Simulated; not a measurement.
# Li2Co2F8, PBE: a self-consistent calculation at fixed positions

Program: an electronic-structure code (development build), plane waves with its own PAW datasets. The cell is strained, with displaced atoms. It was generated, and needn't be a real material.

## Input

Lengths are in Å, energies in eV and positions fractional. Keys for the starting density, mixing and convergence are left out.

```yaml
crystal:
  lattice:
    - [5.283194, 0.036788, -0.009376]
    - [0.03149, 4.613936, -0.045041]
    - [-2.208662, -0.064261, 4.947023]
  atoms:
    - { symbol: Li, position: [0.519795, 0.493187, 0.020138] }
    - { symbol: Li, position: [0.495974, 0.001981, 0.500646] }
    - { symbol: Co, position: [0.03162, 0.958667, 0.009638], spin: 3.0 }
    - { symbol: Co, position: [0.978185, 0.495317, 0.497197], spin: -3.0 }
    - { symbol: F, position: [0.907038, 0.807836, 0.690631] }
    - { symbol: F, position: [0.183232, 0.329381, 0.837223] }
    - { symbol: F, position: [0.196097, 0.226755, 0.323166] }
    - { symbol: F, position: [0.793286, 0.695802, 0.150111] }
    - { symbol: F, position: [0.333162, 0.6957, 0.629157] }
    - { symbol: F, position: [0.69663, 0.220278, 0.85353] }
    - { symbol: F, position: [0.656373, 0.339017, 0.36166] }
    - { symbol: F, position: [0.333678, 0.856046, 0.113357] }
kpoints:
  mp_grid: { grid: [4, 4, 4], shift: [0.5, 0.0, 0.0] }
magnetization:
  spin_polarized: true
scf:
  occupations: { method: fermi_dirac }
hamiltonian:
  pseudopotentials: { kind: paw }
  xc: pbe
basis:
  ecutwfc: 420
```

## Result

- Free energy: -17129.1870 eV per cell, -1427.4323 eV per atom (its zero depends on the PAW datasets)
- Energy extrapolated to zero smearing: -17129.1179 eV per cell
- Valence electrons: 96
- k-points at the start of the run: 32
- Spin: collinear
- Total spin moment of the cell: about -1.7 μB

Electrons near each atom are the smooth valence density's integral over a sphere (radii in Å: Li 1.40, Co 1.39, F 0.96). The spheres may overlap, only waves up to 11 Å⁻¹ are summed, and the values aren't ionic charges. The spin moments are the program's own, from other spheres that don't overlap.

| Atom | Electrons | Spin moment, μB |
|---|---|---|
| Li 1 | 5.17 | 0.00 |
| Li 2 | 3.77 | 0.00 |
| Co 3 | 18.57 | 1.42 |
| Co 4 | 17.47 | -2.71 |
| F 5 | 6.82 | -0.06 |
| F 6 | 6.73 | -0.06 |
| F 7 | 6.71 | -0.08 |
| F 8 | 6.75 | 0.00 |
| F 9 | 6.70 | -0.13 |
| F 10 | 6.68 | 0.04 |
| F 11 | 6.78 | -0.20 |
| F 12 | 6.93 | 0.11 |

Long-wave Fourier components of the smooth valence density, as its integral over the cell times exp(-iG·r), in electrons:

| h k l | d, Å | Re | Im |
|---|---|---|---|
| 0 0 1 | 4.942 | 2.14 | -0.13 |
| 1 0 0 | 4.820 | 23.8 | -2.58 |
| 0 1 0 | 4.613 | -2.89 | 2.45 |
| 1 0 -1 | 4.489 | -0.71 | -6.23 |
| 0 1 -1 | 3.406 | 25.9 | 4.57 |
| 1 1 0 | 3.340 | 0.92 | -1.91 |
| 0 1 1 | 3.340 | 22.9 | 3.65 |
| 1 -1 0 | 3.325 | -0.21 | -11.0 |
| 1 1 -1 | 3.253 | 35.5 | -4.33 |
| 1 -1 -1 | 3.182 | 34.2 | -0.07 |
| 1 0 1 | 2.907 | 0.93 | 1.04 |
| 1 0 -2 | 2.691 | 17.8 | -0.64 |
| 2 0 -1 | 2.632 | -1.61 | -10.5 |
| 0 0 2 | 2.471 | 13.5 | -1.31 |

This state isn't known to be the ground state.
